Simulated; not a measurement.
# S4Ba3, a composed functional: a self-consistent calculation at fixed positions

Program: an electronic-structure code (development build), plane waves with its own PAW datasets. The cell is a crystal's, with a point defect. It was generated, and needn't be a real material.

## Input

Lengths are in Å, energies in eV and positions fractional. Keys for the starting density, mixing and convergence are left out.

```yaml
crystal:
  lattice:
    - [-3.226604, 3.312112, 6.135175]
    - [3.099941, -3.066528, 5.949051]
    - [3.062915, 3.088963, 0.02973]
  atoms:
    - { symbol: S, position: [0.240848, 0.250249, 0.993737] }
    - { symbol: S, position: [0.250916, 0.750073, 0.534868] }
    - { symbol: S, position: [0.755157, 0.255224, 0.505159] }
    - { symbol: S, position: [0.75248, 0.759204, 0.998383] }
    - { symbol: Ba, position: [0.017543, 0.977748, 0.997232] }
    - { symbol: Ba, position: [0.496594, 0.003933, 0.50575] }
    - { symbol: Ba, position: [0.502757, 0.504659, 0.979115] }
kpoints:
  mp_grid: { grid: [3, 3, 4], shift: [0.5, 0.5, 0.0] }
magnetization:
  spin_polarized: false
scf:
  occupations: { method: gaussian, width: 0.0427 }
  lower_state_search: "off"
hamiltonian:
  pseudopotentials: { kind: paw }
  xc: { exchange: { rpw86: 0.24, slater: 0.76 }, correlation: lyp }
basis:
  ecutwfc: 420
```

## Result

- Free energy: -20825.9662 eV per cell, -2975.1380 eV per atom (its zero depends on the PAW datasets)
- Energy extrapolated to zero smearing: -20825.9557 eV per cell
- Valence electrons: 54
- k-points at the start of the run: 19
- Spin: not polarised

Electrons near each atom are the smooth valence density's integral over a sphere (radii in Å: S 1.32, Ba 1.40). The spheres may overlap, only waves up to 11 Å⁻¹ are summed, and the values aren't ionic charges.

| Atom | Electrons |
|---|---|
| S 1 | 5.10 |
| S 2 | 5.27 |
| S 3 | 5.16 |
| S 4 | 5.13 |
| Ba 5 | 7.40 |
| Ba 6 | 7.39 |
| Ba 7 | 7.38 |

Long-wave Fourier components of the smooth valence density, as its integral over the cell times exp(-iG·r), in electrons:

| h k l | d, Å | Re | Im |
|---|---|---|---|
| 1 0 0 | 7.355 | -7.45 | -0.91 |
| 0 1 0 | 7.063 | 7.89 | 1.13 |
| 1 1 0 | 6.038 | 7.25 | -0.38 |
| 1 -1 0 | 4.489 | 5.49 | -1.20 |
| 0 0 1 | 4.350 | 5.65 | 2.32 |
| 1 0 1 | 3.768 | 5.78 | -1.10 |
| 2 1 0 | 3.732 | 4.24 | -0.05 |
| 1 0 -1 | 3.720 | 4.10 | 0.35 |
| 0 1 1 | 3.706 | -4.96 | 0.60 |
| 0 1 -1 | 3.701 | -3.75 | 1.32 |
| 2 0 0 | 3.678 | -0.11 | -1.01 |
| 1 2 0 | 3.616 | -5.51 | 1.31 |
| 1 1 1 | 3.552 | 0.04 | 1.41 |
| 0 2 0 | 3.531 | -0.19 | 1.38 |

This state isn't known to be the ground state.
